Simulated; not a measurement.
# LuS2Na, r2SCAN: a self-consistent calculation at fixed positions

Program: an electronic-structure code (development build), plane waves with its own PAW datasets. The cell is strained, with displaced atoms. It was generated, and needn't be a real material.

## Input

Lengths are in Å, energies in eV and positions fractional. Keys for the starting density, mixing and convergence are left out.

```yaml
crystal:
  lattice:
    - [1.978225, 3.394312, -0.027832]
    - [-1.936103, 3.369992, -0.049024]
    - [0.021768, -2.329744, 6.638501]
  atoms:
    - { symbol: Lu, position: [0.987664, 0.046765, 0.000346] }
    - { symbol: S, position: [0.28735, 0.253169, 0.773671] }
    - { symbol: S, position: [0.743153, 0.74086, 0.223122] }
    - { symbol: Na, position: [0.48559, 0.524872, 0.493649] }
kpoints:
  mp_grid: { grid: [5, 5, 3], shift: [0.5, 0.5, 0.5] }
magnetization:
  spin_polarized: false
scf:
  occupations: { method: gaussian, width: 0.0395 }
  lower_state_search: "off"
hamiltonian:
  pseudopotentials: { kind: paw }
  xc: r2scan
basis:
  ecutwfc: 500
```

## Result

- Free energy: -18052.2729 eV per cell, -4513.0682 eV per atom (its zero depends on the PAW datasets)
- Energy extrapolated to zero smearing: -18052.2729 eV per cell
- Valence electrons: 46
- k-points at the start of the run: 38
- Spin: not polarised

Electrons near each atom are the smooth valence density's integral over a sphere (radii in Å: Lu 1.40, S 1.32, Na 1.40). The spheres may overlap, only waves up to 11 Å⁻¹ are summed, and the values aren't ionic charges.

| Atom | Electrons |
|---|---|
| Lu 1 | 22.85 |
| S 2 | 5.45 |
| S 3 | 5.47 |
| Na 4 | 8.26 |

Long-wave Fourier components of the smooth valence density, as its integral over the cell times exp(-iG·r), in electrons:

| h k l | d, Å | Re | Im |
|---|---|---|---|
| 0 0 1 | 6.611 | 16.0 | -0.35 |
| 1 0 0 | 3.356 | 10.3 | 0.88 |
| 1 1 -1 | 3.346 | 11.0 | -3.15 |
| 0 1 0 | 3.310 | 10.2 | -4.17 |
| 0 0 2 | 3.306 | 19.0 | 0.35 |
| 1 0 -1 | 3.223 | 18.6 | 2.44 |
| 0 1 -1 | 3.211 | 17.8 | -6.55 |
| 1 1 0 | 3.178 | 18.3 | -3.81 |
| 1 1 -2 | 2.824 | 27.4 | -4.89 |
| 1 0 1 | 2.805 | 27.4 | 1.68 |
| 0 1 1 | 2.760 | 26.5 | -5.35 |
| 0 1 -2 | 2.595 | 7.82 | -3.04 |
| 1 0 -2 | 2.587 | 8.60 | 1.31 |
| 1 1 1 | 2.545 | 7.60 | -3.11 |

This state isn't known to be the ground state.
